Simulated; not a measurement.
# Sr2F2Pb2P2, PBE: a self-consistent calculation at fixed positions

Program: an electronic-structure code (development build), plane waves with its own PAW datasets. The cell is a known structure type with other elements put in, then strained and with its atoms displaced. It was generated, and needn't be a real material.

## Input

Lengths are in Å, energies in eV and positions fractional. Keys for the starting density, mixing and convergence are left out.

```yaml
crystal:
  lattice:
    - [4.308706, -0.030067, -0.015683]
    - [-0.030067, 4.39632, 0.049335]
    - [-0.035055, 0.110275, 9.556351]
  atoms:
    - { symbol: Sr, position: [0.323252, 0.249433, 0.353794] }
    - { symbol: Sr, position: [0.739693, 0.665119, 0.635033] }
    - { symbol: F, position: [0.245898, 0.701721, 0.510573] }
    - { symbol: F, position: [0.729659, 0.29905, 0.4989] }
    - { symbol: Pb, position: [0.23045, 0.733608, 0.00471] }
    - { symbol: Pb, position: [0.747513, 0.261454, 0.009943] }
    - { symbol: P, position: [0.766508, 0.650931, 0.20362] }
    - { symbol: P, position: [0.249825, 0.276193, 0.829728] }
kpoints:
  mp_grid: { grid: [4, 4, 2], shift: [0.0, 0.0, 0.0] }
magnetization:
  spin_polarized: false
scf:
  occupations: { method: fermi_dirac }
  lower_state_search: "off"
hamiltonian:
  pseudopotentials: { kind: paw }
  xc: pbe
basis:
  ecutwfc: 420
```

## Result

- Free energy: -34034.2214 eV per cell, -4254.2777 eV per atom (its zero depends on the PAW datasets)
- Energy extrapolated to zero smearing: -34034.1984 eV per cell
- Valence electrons: 72
- k-points at the start of the run: 20
- Spin: not polarised

Electrons near each atom are the smooth valence density's integral over a sphere (radii in Å: Sr 1.40, F 0.96, Pb 1.40, P 1.39). The spheres may overlap, only waves up to 11 Å⁻¹ are summed, and the values aren't ionic charges.

| Atom | Electrons |
|---|---|
| Sr 1 | 8.07 |
| Sr 2 | 8.15 |
| F 3 | 6.71 |
| F 4 | 6.77 |
| Pb 5 | 12.18 |
| Pb 6 | 12.23 |
| P 7 | 4.48 |
| P 8 | 4.47 |

Long-wave Fourier components of the smooth valence density, as its integral over the cell times exp(-iG·r), in electrons:

| h k l | d, Å | Re | Im |
|---|---|---|---|
| 0 0 1 | 9.554 | 4.34 | -1.58 |
| 0 0 2 | 4.777 | 26.3 | -1.91 |
| 0 1 0 | 4.395 | -11.4 | -1.47 |
| 1 0 0 | 4.308 | -2.55 | 0.68 |
| 0 1 1 | 4.028 | -1.23 | -1.69 |
| 0 1 -1 | 3.959 | 8.26 | 0.70 |
| 1 0 -1 | 3.938 | 6.34 | -2.69 |
| 1 0 1 | 3.917 | 0.85 | 0.42 |
| 0 1 2 | 3.272 | 9.30 | 3.80 |
| 1 0 -2 | 3.211 | -11.2 | 1.93 |
| 0 1 -2 | 3.199 | -15.2 | -2.76 |
| 1 0 2 | 3.188 | 12.5 | -2.06 |
| 0 0 3 | 3.185 | 9.50 | 0.98 |
| 1 -1 0 | 3.098 | -14.1 | -6.93 |

This state isn't known to be the ground state.
